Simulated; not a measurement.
# Cr2Na2S4, a composed functional: a self-consistent calculation at fixed positions

Program: an electronic-structure code (development build), plane waves with its own PAW datasets. The cell is strained, with displaced atoms. It was generated, and needn't be a real material.

## Input

Lengths are in Å, energies in eV and positions fractional. Keys for the starting density, mixing and convergence are left out.

```yaml
crystal:
  lattice:
    - [-0.779214, -0.310266, 6.229001]
    - [0.985757, -3.603273, 0.062183]
    - [6.082271, 1.516161, 3.239267]
  atoms:
    - { symbol: Cr, position: [0.984678, 0.975162, 0.012235] }
    - { symbol: Cr, position: [0.502782, 0.488894, 0.989907] }
    - { symbol: Na, position: [0.987972, 0.52738, 0.494848] }
    - { symbol: Na, position: [0.492857, 0.002258, 0.507636] }
    - { symbol: S, position: [0.236786, 0.502399, 0.790079] }
    - { symbol: S, position: [0.734748, 0.984245, 0.802962] }
    - { symbol: S, position: [0.254874, 0.028249, 0.196446] }
    - { symbol: S, position: [0.758546, 0.510646, 0.20364] }
kpoints:
  mp_grid: { grid: [3, 5, 3], shift: [0.0, 0.0, 0.0] }
magnetization:
  spin_polarized: false
scf:
  occupations: { method: fermi_dirac }
  lower_state_search: "off"
hamiltonian:
  pseudopotentials: { kind: paw }
  xc:
    exchange: { pbe: { weight: 1.0, kappa: 0.854, mu: 0.1808 } }
    correlation: pbesol
basis:
  ecutwfc: 420
```

## Result

- Free energy: -13299.9958 eV per cell, -1662.4995 eV per atom (its zero depends on the PAW datasets)
- Energy extrapolated to zero smearing: -13299.7692 eV per cell
- Valence electrons: 70
- k-points at the start of the run: 23
- Spin: not polarised

Electrons near each atom are the smooth valence density's integral over a sphere (radii in Å: Cr 1.40, Na 1.40, S 1.32). The spheres may overlap, only waves up to 11 Å⁻¹ are summed, and the values aren't ionic charges.

| Atom | Electrons |
|---|---|
| Cr 1 | 13.15 |
| Cr 2 | 13.13 |
| Na 3 | 8.26 |
| Na 4 | 8.26 |
| S 5 | 5.28 |
| S 6 | 5.33 |
| S 7 | 5.30 |
| S 8 | 5.33 |

Long-wave Fourier components of the smooth valence density, as the integral over the cell of the density times exp(-iG·r), in electrons:

| h k l | d, Å | Re | Im |
|---|---|---|---|
| 0 0 1 | 6.641 | 15.0 | 0.03 |
| 1 0 0 | 5.915 | -0.02 | 1.60 |
| 1 0 1 | 5.415 | 0.21 | -1.20 |
| 1 0 -1 | 3.823 | -0.31 | 3.32 |
| 0 1 0 | 3.734 | -0.07 | 2.06 |
| 1 0 2 | 3.430 | -0.75 | -0.33 |
| 0 0 2 | 3.320 | 23.1 | -0.71 |
| 0 1 1 | 3.280 | -0.29 | -1.08 |
| 0 1 -1 | 3.229 | 0.57 | 0.56 |
| 1 1 0 | 3.191 | 3.79 | 3.42 |
| 1 1 1 | 3.127 | 21.2 | 2.34 |
| 1 -1 0 | 3.124 | 6.02 | -3.46 |
| 2 0 1 | 3.120 | 3.75 | -0.26 |
| 1 -1 1 | 3.023 | 21.6 | -0.37 |

This state isn't known to be the ground state. Spin polarisation was switched off, and a magnetic state may lie much lower.
